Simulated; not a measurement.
# PY, PBE with spin-orbit coupling: a self-consistent calculation at fixed positions

Program: an electronic-structure code (development build), plane waves with its own PAW datasets. The cell is a known structure type with other elements put in, at an estimated volume, with no exact symmetry. It was generated, and needn't be a real material.

## Input

Lengths are in Å, energies in eV and positions fractional. Keys for the starting density, mixing and convergence are left out.

```yaml
crystal:
  lattice:
    - [-0.00614078, 2.82932841, 2.84249204]
    - [2.82650679, -0.00077899, 2.83713025]
    - [2.83174468, 2.82920453, -0.00601689]
  atoms:
    - { symbol: P, position: [0.939069, 0.021399, 0.91146] }
    - { symbol: "Y", position: [0.492394, 0.443054, 0.526688] }
kpoints:
  mp_grid: { grid: [6, 6, 6], shift: [0.5, 0.5, 0.0] }
magnetization:
  noncollinear: true
  spin_orbit: true
scf:
  occupations: { method: fermi_dirac }
hamiltonian:
  pseudopotentials: { kind: paw_fr }
  xc: pbe
basis:
  ecutwfc: 420
```

## Result

- Free energy: -4607.6068 eV per cell, -2303.8034 eV per atom (its zero depends on the PAW datasets)
- Energy extrapolated to zero smearing: -4607.6064 eV per cell
- Valence electrons: 16
- k-points at the start of the run: 108
- Spin: spinor wavefunctions, with every site's spin moment under 0.01 μB

Electrons near each atom are the smooth valence density's integral over a sphere (radii in Å: P 1.39, Y 1.40). The spheres may overlap, only waves up to 11 Å⁻¹ are summed, and the values aren't ionic charges.

| Atom | Electrons |
|---|---|
| P 1 | 4.76 |
| Y 2 | 9.02 |

Long-wave Fourier components of the smooth valence density, as its integral over the cell times exp(-iG·r), in electrons:

| h k l | d, Å | Re | Im |
|---|---|---|---|
| 1 0 0 | 3.278 | -3.70 | 0.58 |
| 0 0 1 | 3.278 | -3.82 | 2.19 |
| 0 1 0 | 3.270 | -3.19 | -2.35 |
| 1 1 1 | 3.268 | -4.08 | 0.27 |
| 1 1 0 | 2.843 | 6.16 | 2.35 |
| 0 1 1 | 2.832 | 6.33 | 1.62 |
| 1 0 1 | 2.830 | 5.69 | 0.77 |
| 1 0 -1 | 2.010 | 3.15 | 0.56 |
| 0 1 -1 | 2.006 | 2.68 | 1.21 |
| 2 1 1 | 2.005 | 2.79 | 1.08 |
| 1 2 1 | 2.002 | 2.62 | 1.81 |
| 1 -1 0 | 2.002 | 2.91 | -0.69 |
| 1 1 2 | 2.001 | 2.86 | 0.50 |
| 1 1 -1 | 1.715 | -1.75 | -1.11 |

This state isn't known to be the ground state.
